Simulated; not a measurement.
# C2As2, PBE: a self-consistent calculation at fixed positions

Program: an electronic-structure code (development build), plane waves with its own PAW datasets. The cell is a known structure type with other elements put in, at an estimated volume. It was generated, and needn't be a real material.

## Input

Lengths are in Å, energies in eV and positions fractional. Keys for the starting density, mixing and convergence are left out.

```yaml
crystal:
  lattice:
    - [0.0, 3.633627, 0.0]
    - [3.461008, -1.816813, 0.0]
    - [2.356636, 1.816813, -6.835706]
  atoms:
    - { symbol: C, position: [0.5, 0.75, 0.75] }
    - { symbol: C, position: [0.5, 0.25, 0.25] }
    - { symbol: As, position: [0.0, 0.0, 0.0] }
    - { symbol: As, position: [0.0, 0.5, 0.5] }
kpoints:
  mp_grid: { grid: [6, 6, 3], shift: [0.5, 0.0, 0.5] }
magnetization:
  spin_polarized: false
scf:
  occupations: { method: fermi_dirac, width: 0.0244 }
  lower_state_search: "off"
hamiltonian:
  pseudopotentials: { kind: paw }
  xc: pbe
basis:
  ecutwfc: 420
```

## Result

- Free energy: -10202.5594 eV per cell, -2550.6399 eV per atom (its zero depends on the PAW datasets)
- Energy extrapolated to zero smearing: -10202.5571 eV per cell
- Valence electrons: 38
- k-points at the start of the run: 54
- Spin: not polarised

Electrons near each atom are the smooth valence density's integral over a sphere (radii in Å: C 1.06, As 1.40). The spheres may overlap, only waves up to 11 Å⁻¹ are summed, and the values aren't ionic charges.

| Atom | Electrons |
|---|---|
| C 1 | 3.03 |
| C 2 | 3.03 |
| As 3 | 13.38 |
| As 4 | 13.38 |

Long-wave Fourier components of the smooth valence density, as its integral over the cell times exp(-iG·r), in electrons:

| h k l | d, Å | Re | Im |
|---|---|---|---|
| 0 0 2 | 3.418 | 16.3 | 0.00 |
| 0 1 1 | 3.417 | 16.3 | 0.00 |
| 1 0 0 | 2.992 | 15.4 | 0.00 |
| 1 -1 1 | 2.992 | 15.4 | 0.00 |
| 1 0 2 | 2.824 | 23.0 | 0.00 |
| 1 -1 -1 | 2.824 | 23.0 | 0.00 |
| 0 1 -1 | 2.636 | 21.6 | 0.00 |
| 0 1 3 | 2.244 | 18.6 | 0.00 |
| 1 0 -2 | 1.927 | 15.6 | 0.00 |
| 1 -1 3 | 1.927 | 15.6 | 0.00 |
| 1 1 1 | 1.927 | 15.6 | 0.00 |
| 1 -2 0 | 1.927 | 15.6 | 0.00 |
| 2 -1 1 | 1.817 | 14.6 | 0.00 |
| 1 0 4 | 1.795 | 11.3 | 0.00 |

This state isn't known to be the ground state.
